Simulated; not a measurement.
# HSnGaCa3C2O6, PBE: a self-consistent calculation at fixed positions

Program: an electronic-structure code (development build), plane waves with its own PAW datasets. The cell is a stack of two films. It was generated, and needn't be a real material.

## Input

Lengths are in Å, energies in eV and positions fractional. Keys for the starting density, mixing and convergence are left out.

```yaml
crystal:
  lattice:
    - [4.869686, 0.109365, 0.056122]
    - [2.558247, 5.465387, 0.084034]
    - [0.101771, 0.089953, 8.452278]
  atoms:
    - { symbol: H, position: [0.526099, 0.272447, 0.035264] }
    - { symbol: Sn, position: [0.922264, 0.475338, 0.359392] }
    - { symbol: Ga, position: [0.301723, 0.688624, 0.29838] }
    - { symbol: Ca, position: [0.624228, 0.049942, 0.314491] }
    - { symbol: Ca, position: [0.408476, 0.080202, 0.614385] }
    - { symbol: Ca, position: [0.724972, 0.414347, 0.912901] }
    - { symbol: C, position: [0.727714, 0.41005, 0.46893] }
    - { symbol: C, position: [0.057569, 0.736874, 0.75914] }
    - { symbol: O, position: [0.985807, 0.154413, 0.475759] }
    - { symbol: O, position: [0.719839, 0.681631, 0.481753] }
    - { symbol: O, position: [0.460962, 0.412716, 0.47506] }
    - { symbol: O, position: [0.79552, 0.007374, 0.762945] }
    - { symbol: O, position: [0.060882, 0.479067, 0.765117] }
    - { symbol: O, position: [0.30569, 0.758095, 0.77267] }
kpoints:
  mp_grid: { grid: [4, 4, 2], shift: [0.0, 0.5, 0.0] }
magnetization:
  spin_polarized: false
scf:
  occupations: { method: fermi_dirac }
  lower_state_search: "off"
hamiltonian:
  pseudopotentials: { kind: paw }
  xc: pbe
basis:
  ecutwfc: 420
```

## Result

- Free energy: -19161.6653 eV per cell, -1368.6904 eV per atom (its zero depends on the PAW datasets)
- Energy extrapolated to zero smearing: -19161.6259 eV per cell
- Valence electrons: 102
- k-points at the start of the run: 16
- Spin: not polarised

Electrons near each atom are the smooth valence density's integral over a sphere (radii in Å: H 0.66, Sn 1.40, Ga 1.40, Ca 1.40, C 1.06, O 0.95). The spheres may overlap, only waves up to 11 Å⁻¹ are summed, and the values aren't ionic charges.

| Atom | Electrons |
|---|---|
| H 1 | 0.67 |
| Sn 2 | 15.04 |
| Ga 3 | 12.05 |
| Ca 4 | 8.53 |
| Ca 5 | 8.65 |
| Ca 6 | 8.52 |
| C 7 | 5.94 |
| C 8 | 4.55 |
| O 9 | 5.79 |
| O 10 | 6.09 |
| O 11 | 6.01 |
| O 12 | 5.64 |
| O 13 | 5.64 |
| O 14 | 5.92 |

Long-wave Fourier components of the smooth valence density, as its integral over the cell times exp(-iG·r), in electrons:

| h k l | d, Å | Re | Im |
|---|---|---|---|
| 0 0 1 | 8.449 | -32.3 | -1.82 |
| 0 1 0 | 5.406 | -14.6 | 0.99 |
| 0 1 1 | 4.596 | 3.17 | 9.98 |
| 1 1 0 | 4.513 | 3.46 | -3.01 |
| 0 1 -1 | 4.512 | -1.39 | -5.74 |
| 1 0 0 | 4.364 | -1.47 | 7.65 |
| 0 0 2 | 4.225 | -11.1 | 29.1 |
| 1 1 1 | 4.031 | 5.72 | 1.93 |
| 1 1 -1 | 3.933 | 11.0 | 5.75 |
| 1 0 1 | 3.897 | 2.43 | 2.99 |
| 1 0 -1 | 3.858 | 0.12 | -4.31 |
| 0 1 2 | 3.362 | -8.92 | -35.6 |
| 0 1 -2 | 3.296 | -3.24 | 0.55 |
| 1 1 2 | 3.131 | 4.07 | -6.50 |

This state isn't known to be the ground state.
